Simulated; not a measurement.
# O4Sm4Se3, r2SCAN: a self-consistent calculation at fixed positions

Program: an electronic-structure code (development build), plane waves with its own PAW datasets. The system is an isolated atom, molecule or cluster in a periodic box.

## Input

Lengths are in Å, energies in eV and positions fractional. Keys for the starting density, mixing and convergence are left out.

```yaml
crystal:
  lattice:
    - [12.752999, 0.0, 0.0]
    - [0.0, 11.872977, 0.0]
    - [0.0, 0.0, 11.797988]
  atoms:
    - { symbol: O, position: [0.279688108, 0.590706941, 0.46395766] }
    - { symbol: Sm, position: [0.43068806, 0.661397754, 0.442123158] }
    - { symbol: O, position: [0.384323035, 0.407872288, 0.697672002] }
    - { symbol: O, position: [0.459848408, 0.482340605, 0.505245494] }
    - { symbol: Se, position: [0.601982658, 0.699581473, 0.613892831] }
    - { symbol: Sm, position: [0.531387763, 0.485108015, 0.681106224] }
    - { symbol: Sm, position: [0.315982633, 0.409640541, 0.528508419] }
    - { symbol: O, position: [0.401476398, 0.300418527, 0.392772016] }
    - { symbol: Se, position: [0.617249351, 0.604046692, 0.302327998] }
    - { symbol: Sm, position: [0.556517309, 0.38205791, 0.382183326] }
    - { symbol: Se, position: [0.720311892, 0.420394348, 0.546213048] }
kpoints:
  mp_grid: { grid: [1, 1, 1], shift: [0.0, 0.0, 0.0] }
magnetization:
  spin_polarized: false
scf:
  occupations: { method: fermi_dirac }
  lower_state_search: standard
hamiltonian:
  pseudopotentials: { kind: paw }
  xc: r2scan
basis:
  ecutwfc: 500
```

## Result

- Free energy: -51729.9461 eV per cell, -4702.7224 eV per atom (its zero depends on the PAW datasets)
- Energy extrapolated to zero smearing: -51729.5057 eV per cell
- Valence electrons: 136
- k-points at the start of the run: 1
- Spin: not polarised

Electrons near each atom are the smooth valence density's integral over a sphere (radii in Å: O 0.95, Sm 1.40, Se 1.40). The spheres may overlap, only waves up to 11 Å⁻¹ are summed, and the values aren't ionic charges.

| Atom | Electrons |
|---|---|
| O 1 | 5.60 |
| Sm 2 | 13.76 |
| O 3 | 5.65 |
| O 4 | 5.82 |
| Se 5 | 14.88 |
| Sm 6 | 13.80 |
| Sm 7 | 13.90 |
| O 8 | 5.56 |
| Se 9 | 14.87 |
| Sm 10 | 13.72 |
| Se 11 | 14.87 |

Long-wave Fourier components of the smooth valence density, as its integral over the cell times exp(-iG·r), in electrons:

| h k l | d, Å | Re | Im |
|---|---|---|---|
| 1 0 0 | 12.753 | -92.2 | 8.58 |
| 0 1 0 | 11.873 | -95.7 | 3.80 |
| 0 0 1 | 11.798 | -96.7 | 1.57 |
| 1 1 0 | 8.690 | 54.2 | -13.1 |
| 1 -1 0 | 8.690 | 71.7 | 1.96 |
| 1 0 1 | 8.660 | 62.2 | 0.59 |
| 1 0 -1 | 8.660 | 60.8 | -0.55 |
| 0 1 1 | 8.369 | 69.0 | -3.28 |
| 0 1 -1 | 8.369 | 65.0 | 3.14 |
| 1 1 1 | 6.997 | -41.5 | 2.68 |
| 1 1 -1 | 6.997 | -36.3 | 5.94 |
| 1 -1 1 | 6.997 | -47.6 | -0.79 |
| 1 -1 -1 | 6.997 | -36.0 | -10.2 |
| 2 0 0 | 6.377 | 16.1 | -11.2 |

This state isn't known to be the ground state.
